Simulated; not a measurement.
# SO4Zn, a composed functional: a self-consistent calculation at fixed positions

Program: an electronic-structure code (development build), plane waves with its own PAW datasets. The cell matches entry 1539120 of the Crystallography Open Database, at 1.014 times its volume per atom.

## Input

Lengths are in Å, energies in eV and positions fractional. Keys for the starting density, mixing and convergence are left out.

```yaml
crystal:
  lattice:
    - [0.0, 3.60446, 3.60446]
    - [3.60446, 0.0, 3.60446]
    - [3.60446, 3.60446, 0.0]
  atoms:
    - { symbol: S, position: [0.0, 0.0, 0.0] }
    - { symbol: O, position: [0.88, 0.88, 0.88] }
    - { symbol: O, position: [0.88, 0.88, 0.36] }
    - { symbol: O, position: [0.36, 0.88, 0.88] }
    - { symbol: O, position: [0.88, 0.36, 0.88] }
    - { symbol: Zn, position: [0.75, 0.75, 0.75] }
kpoints:
  mp_grid: { grid: [4, 4, 4], shift: [0.0, 0.0, 0.0] }
magnetization:
  spin_polarized: false
scf:
  occupations: { method: fermi_dirac }
  lower_state_search: "off"
hamiltonian:
  pseudopotentials: { kind: paw }
  xc:
    exchange: { pbe: { weight: 1.0, kappa: 0.878, mu: 0.1831 } }
    correlation: pbe
basis:
  ecutwfc: 420
```

## Result

- Free energy: -6452.0962 eV per cell, -1075.3494 eV per atom (its zero depends on the PAW datasets)
- Energy extrapolated to zero smearing: -6452.0962 eV per cell
- Valence electrons: 42
- k-points at the start of the run: 8
- Spin: not polarised

Electrons near each atom are the smooth valence density's integral over a sphere (radii in Å: S 1.32, O 0.95, Zn 1.40). The spheres may overlap, only waves up to 11 Å⁻¹ are summed, and the values aren't ionic charges.

| Atom | Electrons |
|---|---|
| S 1 | 9.77 |
| O 2 | 6.11 |
| O 3 | 6.11 |
| O 4 | 6.11 |
| O 5 | 6.11 |
| Zn 6 | 15.31 |

Long-wave Fourier components of the smooth valence density, as its integral over the cell times exp(-iG·r), in electrons:

| h k l | d, Å | Re | Im |
|---|---|---|---|
| 0 0 1 | 4.162 | 11.5 | 16.3 |
| 0 1 0 | 4.162 | 11.5 | 16.3 |
| 1 0 0 | 4.162 | 11.5 | 16.3 |
| 1 1 1 | 4.162 | 11.5 | -16.3 |
| 0 1 1 | 3.604 | -4.93 | 0.00 |
| 1 0 1 | 3.604 | -4.93 | 0.00 |
| 1 1 0 | 3.604 | -4.93 | 0.00 |
| 0 1 -1 | 2.549 | 9.22 | 0.00 |
| 1 0 -1 | 2.549 | 9.22 | 0.00 |
| 1 1 2 | 2.549 | 9.22 | 0.00 |
| 1 2 1 | 2.549 | 9.22 | 0.00 |
| 1 -1 0 | 2.549 | 9.22 | 0.00 |
| 2 1 1 | 2.549 | 9.22 | 0.00 |
| 0 1 2 | 2.174 | -3.59 | -1.93 |

This state isn't known to be the ground state.
